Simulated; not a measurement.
# Au2F6Cu, r2SCAN: a self-consistent calculation at fixed positions

Program: an electronic-structure code (development build), plane waves with its own PAW datasets. The cell is a known structure type with other elements put in, at an estimated volume. It was generated, and needn't be a real material.

## Input

Lengths are in Å, energies in eV and positions fractional. Keys for the starting density, mixing and convergence are left out.

```yaml
crystal:
  lattice:
    - [0.0, 3.89634686, 3.89634686]
    - [3.89634686, 0.0, 3.89634686]
    - [3.89634686, 3.89634686, 0.0]
  atoms:
    - { symbol: Au, position: [0.25, 0.25, 0.25] }
    - { symbol: Au, position: [0.75, 0.75, 0.75] }
    - { symbol: F, position: [0.805, 0.195, 0.195] }
    - { symbol: F, position: [0.195, 0.805, 0.195] }
    - { symbol: F, position: [0.195, 0.805, 0.805] }
    - { symbol: F, position: [0.805, 0.195, 0.805] }
    - { symbol: F, position: [0.195, 0.195, 0.805] }
    - { symbol: F, position: [0.805, 0.805, 0.195] }
    - { symbol: Cu, position: [0.0, 0.0, 0.0] }
kpoints:
  mp_grid: { grid: [4, 4, 4], shift: [0.0, 0.0, 0.0] }
magnetization:
  spin_polarized: false
scf:
  occupations: { method: fermi_dirac }
  lower_state_search: "off"
hamiltonian:
  pseudopotentials: { kind: paw }
  xc: r2scan
basis:
  ecutwfc: 500
```

## Result

- Free energy: -37796.9106 eV per cell, -4199.6567 eV per atom (its zero depends on the PAW datasets)
- Energy extrapolated to zero smearing: -37796.8233 eV per cell
- Valence electrons: 99
- k-points at the start of the run: 8
- Spin: not polarised

Electrons near each atom are the smooth valence density's integral over a sphere (radii in Å: Au 1.40, F 0.96, Cu 1.40). The spheres may overlap, only waves up to 11 Å⁻¹ are summed, and the values aren't ionic charges.

| Atom | Electrons |
|---|---|
| Au 1 | 17.46 |
| Au 2 | 17.46 |
| F 3 | 6.99 |
| F 4 | 6.99 |
| F 5 | 6.99 |
| F 6 | 6.99 |
| F 7 | 6.99 |
| F 8 | 6.99 |
| Cu 9 | 28.77 |

Long-wave Fourier components of the smooth valence density, as its integral over the cell times exp(-iG·r), in electrons:

| h k l | d, Å | Re | Im |
|---|---|---|---|
| 0 0 1 | 4.499 | 29.0 | 0.00 |
| 0 1 0 | 4.499 | 29.0 | 0.00 |
| 1 0 0 | 4.499 | 29.0 | 0.00 |
| 1 1 1 | 4.499 | 29.0 | 0.00 |
| 0 1 1 | 3.896 | 2.31 | 0.00 |
| 1 0 1 | 3.896 | 2.31 | 0.00 |
| 1 1 0 | 3.896 | 2.31 | 0.00 |
| 0 1 -1 | 2.755 | 29.8 | 0.00 |
| 1 0 -1 | 2.755 | 29.8 | 0.00 |
| 1 1 2 | 2.755 | 29.8 | 0.00 |
| 1 2 1 | 2.755 | 29.8 | 0.00 |
| 1 -1 0 | 2.755 | 29.8 | 0.00 |
| 2 1 1 | 2.755 | 29.8 | 0.00 |
| 0 1 2 | 2.350 | 10.7 | 0.00 |

This state isn't known to be the ground state.
